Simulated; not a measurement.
# Sb2LaAu2, a composed functional: a self-consistent calculation at fixed positions

Program: an electronic-structure code (development build), plane waves with its own PAW datasets. The cell is a known structure type with other elements put in, at an estimated volume. It was generated, and needn't be a real material.

## Input

Lengths are in Å, energies in eV and positions fractional. Keys for the starting density, mixing and convergence are left out.

```yaml
crystal:
  lattice:
    - [0.0, 4.803136, 0.0]
    - [4.803136, 0.0, 0.0]
    - [2.401568, 2.401568, -5.485761]
  atoms:
    - { symbol: Sb, position: [0.375, 0.375, 0.25] }
    - { symbol: Sb, position: [0.625, 0.625, 0.75] }
    - { symbol: La, position: [0.0, 0.0, 0.0] }
    - { symbol: Au, position: [0.75, 0.25, 0.5] }
    - { symbol: Au, position: [0.25, 0.75, 0.5] }
kpoints:
  mp_grid: { grid: [3, 3, 2], shift: [0, 0, 0] }
magnetization:
  spin_polarized: false
scf:
  occupations: { method: gaussian, width: 0.0338 }
hamiltonian:
  pseudopotentials: { kind: paw }
  xc: { exchange: pbe, correlation: pbe, exx: { coeff: 0.393 } }
basis:
  ecutwfc: 420
```

## Result

The hybrid ran on the mesh above. Its free energy and density were then corrected to a 4×4×4 mesh, by adding the change that a PBE run showed between the two meshes.

- Free energy: -45536.5437 eV per cell, -9107.3087 eV per atom (its zero depends on the PAW datasets)
- Valence electrons: 79
- k-points at the start of the run: 8
- Spin: not polarised

Electrons near each atom are the smooth valence density's integral over a sphere (radii in Å: Sb 1.40, La 1.40, Au 1.40). The spheres may overlap, only waves up to 11 Å⁻¹ are summed, and the values aren't ionic charges.

| Atom | Electrons |
|---|---|
| Sb 1 | 13.23 |
| Sb 2 | 13.23 |
| La 3 | 7.99 |
| Au 4 | 17.94 |
| Au 5 | 17.94 |

Long-wave Fourier components of the smooth valence density, as its integral over the cell times exp(-iG·r), in electrons:

| h k l | d, Å | Re | Im |
|---|---|---|---|
| 0 0 1 | 5.486 | -25.0 | 0.00 |
| 0 1 0 | 4.400 | -9.77 | 0.00 |
| 0 1 1 | 4.400 | -9.78 | 0.00 |
| 1 0 0 | 4.400 | -9.77 | 0.00 |
| 1 0 1 | 4.400 | -9.78 | 0.00 |
| 1 1 1 | 3.396 | -1.84 | 0.00 |
| 1 -1 0 | 3.396 | -1.84 | 0.00 |
| 0 1 2 | 2.910 | 15.8 | 0.00 |
| 0 1 -1 | 2.910 | 15.8 | 0.00 |
| 1 0 2 | 2.910 | 15.8 | 0.00 |
| 1 0 -1 | 2.910 | 15.8 | 0.00 |
| 1 1 0 | 2.888 | 26.3 | 0.00 |
| 1 1 2 | 2.888 | 26.3 | 0.00 |
| 1 -1 1 | 2.888 | 26.3 | 0.00 |

This state isn't known to be the ground state.
